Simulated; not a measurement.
# O12Si4Fe4, PBE +U: a self-consistent calculation at fixed positions

Program: an electronic-structure code (development build), plane waves with its own PAW datasets. The cell is a known structure type with other elements put in, at an estimated volume. It was generated, and needn't be a real material.

## Input

Lengths are in Å, energies in eV and positions fractional. Keys for the starting density, mixing and convergence are left out.

```yaml
crystal:
  lattice:
    - [2.38673248, 0.0, 0.0]
    - [2.38673347, -7.80680524, 0.0]
    - [0.0, 0.0, -5.92126795]
  atoms:
    - { symbol: O, position: [0.073, 0.427, 0.75] }
    - { symbol: O, position: [0.073, 0.927, 0.75] }
    - { symbol: O, position: [0.927, 0.073, 0.25] }
    - { symbol: O, position: [0.927, 0.573, 0.25] }
    - { symbol: Si, position: [0.0, 0.0, 0.0] }
    - { symbol: Si, position: [0.0, 0.5, 0.0] }
    - { symbol: Si, position: [0.0, 0.0, 0.5] }
    - { symbol: Si, position: [0.0, 0.5, 0.5] }
    - { symbol: O, position: [0.363, 0.137, 0.559] }
    - { symbol: O, position: [0.363, 0.637, 0.559] }
    - { symbol: O, position: [0.637, 0.363, 0.059] }
    - { symbol: O, position: [0.637, 0.863, 0.059] }
    - { symbol: O, position: [0.637, 0.363, 0.441] }
    - { symbol: O, position: [0.637, 0.863, 0.441] }
    - { symbol: O, position: [0.363, 0.137, 0.941] }
    - { symbol: O, position: [0.363, 0.637, 0.941] }
    - { symbol: Fe, position: [0.253, 0.247, 0.25] }
    - { symbol: Fe, position: [0.253, 0.747, 0.25] }
    - { symbol: Fe, position: [0.747, 0.253, 0.75] }
    - { symbol: Fe, position: [0.747, 0.753, 0.75] }
kpoints:
  mp_grid: { grid: [8, 3, 3], shift: [0.5, 0.5, 0.0] }
magnetization:
  spin_polarized: true
scf:
  occupations: { method: fermi_dirac }
hamiltonian:
  pseudopotentials: { kind: paw }
  xc: pbe
  hubbard:
    projectors: all-electron-ortho-atomic
    sites: [{ species: Fe, l: d, u: 7.09, j: 0.47 }]
basis:
  ecutwfc: 420
```

## Result

- Free energy: -27236.7915 eV per cell, -1361.8396 eV per atom (its zero depends on the PAW datasets)
- Energy extrapolated to zero smearing: -27236.7915 eV per cell
- Valence electrons: 152
- k-points at the start of the run: 36 (the crystal's symmetry wasn't imposed)
- Spin: collinear
- Total spin moment of the cell: about 0.0 μB

Electrons near each atom are the smooth valence density's integral over a sphere (radii in Å: O 0.95, Si 1.40, Fe 1.40). The spheres may overlap, only waves up to 11 Å⁻¹ are summed, and the values aren't ionic charges. The spin moments are the program's own, from other spheres that don't overlap.

| Atom | Electrons | Spin moment, μB |
|---|---|---|
| O 1 | 6.43 | -0.07 |
| O 2 | 6.43 | -0.07 |
| O 3 | 6.43 | 0.07 |
| O 4 | 6.43 | 0.07 |
| Si 5 | 10.53 | 0.00 |
| Si 6 | 10.53 | 0.00 |
| Si 7 | 10.53 | 0.00 |
| Si 8 | 10.53 | 0.00 |
| O 9 | 6.35 | -0.03 |
| O 10 | 6.35 | -0.03 |
| O 11 | 6.35 | 0.03 |
| O 12 | 6.35 | 0.03 |
| O 13 | 6.35 | 0.03 |
| O 14 | 6.35 | 0.03 |
| O 15 | 6.35 | -0.03 |
| O 16 | 6.35 | -0.03 |
| Fe 17 | 18.52 | 3.14 |
| Fe 18 | 18.52 | 3.14 |
| Fe 19 | 18.52 | -3.14 |
| Fe 20 | 18.52 | -3.14 |

Long-wave Fourier components of the smooth valence density, as the integral over the cell of the density times exp(-iG·r), in electrons:

| h k l | d, Å | Re | Im |
|---|---|---|---|
| 0 2 0 | 3.903 | -37.8 | 0.00 |
| 0 2 1 | 3.259 | -3.31 | 0.00 |
| 0 2 -1 | 3.259 | 3.31 | 0.00 |
| 0 0 2 | 2.961 | -33.3 | 0.00 |
| 0 2 2 | 2.359 | 28.6 | 0.00 |
| 0 2 -2 | 2.359 | 28.6 | 0.00 |
| 1 2 0 | 2.282 | -5.28 | 0.00 |
| 1 0 0 | 2.282 | -5.28 | 0.00 |
| 1 2 1 | 2.130 | 22.5 | 0.00 |
| 1 2 -1 | 2.130 | -22.5 | 0.00 |
| 1 0 1 | 2.130 | -22.5 | 0.00 |
| 1 0 -1 | 2.130 | 22.5 | 0.00 |
| 0 4 0 | 1.952 | 6.73 | 0.00 |
| 0 4 1 | 1.854 | -11.1 | 0.00 |

This state isn't known to be the ground state.
